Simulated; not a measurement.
# Sn2V2Fe4, r2SCAN: a self-consistent calculation at fixed positions

Program: an electronic-structure code (development build), plane waves with its own PAW datasets. The cell is strained, with displaced atoms. It was generated, and needn't be a real material.

## Input

Lengths are in Å, energies in eV and positions fractional. Keys for the starting density, mixing and convergence are left out.

```yaml
crystal:
  lattice:
    - [-2.945055, -0.010295, 2.957395]
    - [2.952462, -0.002256, 2.964801]
    - [0.008038, 5.908878, -0.012551]
  atoms:
    - { symbol: Sn, position: [0.01911, 0.013134, 0.045377] }
    - { symbol: Sn, position: [0.436123, 0.547007, 0.482491] }
    - { symbol: V, position: [0.988714, 0.005625, 0.483817] }
    - { symbol: V, position: [0.507768, 0.477517, 0.986384] }
    - { symbol: Fe, position: [0.985437, 0.549586, 0.234134] }
    - { symbol: Fe, position: [0.506864, 0.976463, 0.74363] }
    - { symbol: Fe, position: [0.014916, 0.510735, 0.799712] }
    - { symbol: Fe, position: [0.542532, 0.001782, 0.214878] }
kpoints:
  mp_grid: { grid: [4, 4, 3], shift: [0.0, 0.0, 0.0] }
magnetization:
  spin_polarized: false
scf:
  occupations: { method: methfessel_paxton, width: 0.1337 }
  lower_state_search: "off"
hamiltonian:
  pseudopotentials: { kind: paw }
  xc: r2scan
basis:
  ecutwfc: 500
```

## Result

- Free energy: -35850.1320 eV per cell, -4481.2665 eV per atom (its zero depends on the PAW datasets)
- Energy extrapolated to zero smearing: -35850.1309 eV per cell
- Valence electrons: 118
- k-points at the start of the run: 26
- Spin: not polarised

Electrons near each atom are the smooth valence density's integral over a sphere (radii in Å: Sn 1.40, V 1.40, Fe 1.40). The spheres may overlap, only waves up to 11 Å⁻¹ are summed, and the values aren't ionic charges.

| Atom | Electrons |
|---|---|
| Sn 1 | 13.15 |
| Sn 2 | 12.75 |
| V 3 | 12.41 |
| V 4 | 12.65 |
| Fe 5 | 16.55 |
| Fe 6 | 16.02 |
| Fe 7 | 16.13 |
| Fe 8 | 16.51 |

Long-wave Fourier components of the smooth valence density, as the integral over the cell of the density times exp(-iG·r), in electrons:

| h k l | d, Å | Re | Im |
|---|---|---|---|
| 0 0 1 | 5.909 | 8.19 | -5.15 |
| 0 1 0 | 4.184 | 1.01 | 7.25 |
| 1 0 0 | 4.174 | 1.12 | 0.06 |
| 1 0 -1 | 3.417 | -2.50 | 7.32 |
| 0 1 -1 | 3.416 | -4.69 | -0.62 |
| 0 1 1 | 3.413 | -2.29 | -6.97 |
| 1 0 1 | 3.401 | 5.96 | -1.86 |
| 1 1 0 | 2.961 | -12.4 | 6.64 |
| 0 0 2 | 2.954 | -11.3 | -0.91 |
| 1 -1 0 | 2.949 | -13.7 | 5.08 |
| 1 1 -1 | 2.652 | -10.8 | 2.84 |
| 1 1 1 | 2.643 | -2.09 | -3.43 |
| 1 -1 -1 | 2.641 | -1.54 | -3.40 |
| 1 -1 1 | 2.636 | -7.91 | -10.4 |

This state isn't known to be the ground state. Spin polarisation was switched off, and a magnetic state may lie much lower.
